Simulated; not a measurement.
# Cs2GaF6, PBE: a self-consistent calculation at fixed positions

Program: an electronic-structure code (development build), plane waves with its own PAW datasets. The cell is a crystal's, with a point defect. It was generated, and needn't be a real material.

## Input

Lengths are in Å, energies in eV and positions fractional. Keys for the starting density, mixing and convergence are left out.

```yaml
crystal:
  lattice:
    - [0.018062, 5.018846, 5.017122]
    - [4.539042, 0.233993, 4.801191]
    - [4.578839, 4.842712, 0.194196]
  atoms:
    - { symbol: Cs, position: [0.719156, 0.757033, 0.754209] }
    - { symbol: Cs, position: [0.994739, 0.969148, 0.030691] }
    - { symbol: Ga, position: [0.510559, 0.461525, 0.509763] }
    - { symbol: F, position: [0.320199, 0.720225, 0.700604] }
    - { symbol: F, position: [0.709104, 0.285755, 0.730602] }
    - { symbol: F, position: [0.710409, 0.276668, 0.319203] }
    - { symbol: F, position: [0.302903, 0.691303, 0.282959] }
    - { symbol: F, position: [0.696902, 0.729888, 0.275367] }
    - { symbol: F, position: [0.326158, 0.325892, 0.687679] }
kpoints:
  mp_grid: { grid: [3, 4, 4], shift: [0.0, 0.0, 0.0] }
magnetization:
  spin_polarized: false
scf:
  occupations: { method: fermi_dirac }
  lower_state_search: "off"
hamiltonian:
  pseudopotentials: { kind: paw }
  xc: pbe
basis:
  ecutwfc: 420
```

## Result

- Free energy: -19977.7372 eV per cell, -2219.7486 eV per atom (its zero depends on the PAW datasets)
- Energy extrapolated to zero smearing: -19977.5884 eV per cell
- Valence electrons: 73
- k-points at the start of the run: 26
- Spin: not polarised

Electrons near each atom are the smooth valence density's integral over a sphere (radii in Å: Cs 1.40, Ga 1.40, F 0.96). The spheres may overlap, only waves up to 11 Å⁻¹ are summed, and the values aren't ionic charges.

| Atom | Electrons |
|---|---|
| Cs 1 | 6.68 |
| Cs 2 | 6.72 |
| Ga 3 | 14.22 |
| F 4 | 6.60 |
| F 5 | 6.62 |
| F 6 | 6.78 |
| F 7 | 6.61 |
| F 8 | 6.59 |
| F 9 | 6.90 |

Long-wave Fourier components of the smooth valence density, as its integral over the cell times exp(-iG·r), in electrons:

| h k l | d, Å | Re | Im |
|---|---|---|---|
| 1 1 1 | 5.610 | -14.3 | -6.08 |
| 1 0 0 | 5.581 | -19.6 | 7.98 |
| 0 0 1 | 5.329 | -15.3 | 5.47 |
| 0 1 0 | 5.267 | -14.4 | 4.84 |
| 1 0 1 | 4.800 | 24.6 | -3.74 |
| 1 1 0 | 4.799 | 26.6 | 4.05 |
| 0 1 1 | 4.550 | 24.9 | 2.45 |
| 2 1 1 | 3.548 | 10.4 | 1.25 |
| 1 1 2 | 3.323 | 7.54 | 2.70 |
| 1 0 -1 | 3.311 | 10.3 | 3.57 |
| 1 2 1 | 3.293 | 8.42 | 9.19 |
| 1 -1 0 | 3.281 | 7.80 | 0.67 |
| 0 1 -1 | 3.258 | 7.41 | 6.47 |
| 2 1 2 | 2.958 | -8.66 | 3.15 |

This state isn't known to be the ground state.
